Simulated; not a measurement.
# RuI6Zn, PBE: a self-consistent calculation at fixed positions

Program: an electronic-structure code (development build), plane waves with its own PAW datasets. The cell is a known structure type with other elements put in, then strained and with its atoms displaced. It was generated, and needn't be a real material.

## Input

Lengths are in Å, energies in eV and positions fractional. Keys for the starting density, mixing and convergence are left out.

```yaml
crystal:
  lattice:
    - [3.486827, 6.339733, 0.09588]
    - [-3.688393, 6.456107, -0.114319]
    - [0.26163, -4.275128, 6.746541]
  atoms:
    - { symbol: Ru, position: [0.021964, 0.008117, 0.040503] }
    - { symbol: I, position: [0.253821, 0.630259, 0.761623] }
    - { symbol: I, position: [0.868813, 0.232885, 0.748988] }
    - { symbol: I, position: [0.68974, 0.836038, 0.797954] }
    - { symbol: I, position: [0.766178, 0.354969, 0.243703] }
    - { symbol: I, position: [0.104464, 0.811353, 0.275714] }
    - { symbol: I, position: [0.357997, 0.135237, 0.276323] }
    - { symbol: Zn, position: [0.482525, 0.481431, 0.498805] }
kpoints:
  mp_grid: { grid: [3, 3, 3], shift: [0.0, 0.0, 0.5] }
magnetization:
  spin_polarized: false
scf:
  occupations: { method: fermi_dirac }
  lower_state_search: "off"
hamiltonian:
  pseudopotentials: { kind: paw }
  xc: pbe
basis:
  ecutwfc: 420
```

## Result

- Free energy: -54275.0635 eV per cell, -6784.3829 eV per atom (its zero depends on the PAW datasets)
- Energy extrapolated to zero smearing: -54274.8966 eV per cell
- Valence electrons: 130
- k-points at the start of the run: 14
- Spin: not polarised

Electrons near each atom are the smooth valence density's integral over a sphere (radii in Å: Ru 1.40, I 1.40, Zn 1.40). The spheres may overlap, only waves up to 11 Å⁻¹ are summed, and the values aren't ionic charges.

| Atom | Electrons |
|---|---|
| Ru 1 | 15.02 |
| I 2 | 15.06 |
| I 3 | 14.99 |
| I 4 | 15.03 |
| I 5 | 15.10 |
| I 6 | 15.06 |
| I 7 | 15.10 |
| Zn 8 | 10.95 |

Long-wave Fourier components of the smooth valence density, as its integral over the cell times exp(-iG·r), in electrons:

| h k l | d, Å | Re | Im |
|---|---|---|---|
| 0 0 1 | 6.732 | 4.10 | -3.89 |
| 1 1 -1 | 6.100 | 7.31 | -1.63 |
| 1 0 0 | 5.981 | 11.2 | 0.90 |
| 0 1 0 | 5.958 | 8.54 | -2.27 |
| 0 1 -1 | 5.498 | 38.8 | 14.5 |
| 1 1 0 | 5.399 | 39.4 | -0.13 |
| 1 0 -1 | 5.151 | 35.3 | 8.53 |
| 1 0 1 | 4.004 | 6.13 | 2.83 |
| 1 1 -2 | 3.966 | 8.84 | 13.3 |
| 0 1 1 | 3.852 | 4.96 | -5.14 |
| 1 2 -1 | 3.716 | -17.9 | 0.99 |
| 2 1 -1 | 3.614 | -14.5 | 2.87 |
| 1 -1 0 | 3.582 | 0.32 | -3.65 |
| 0 1 -2 | 3.489 | 6.32 | -0.50 |

This state isn't known to be the ground state.
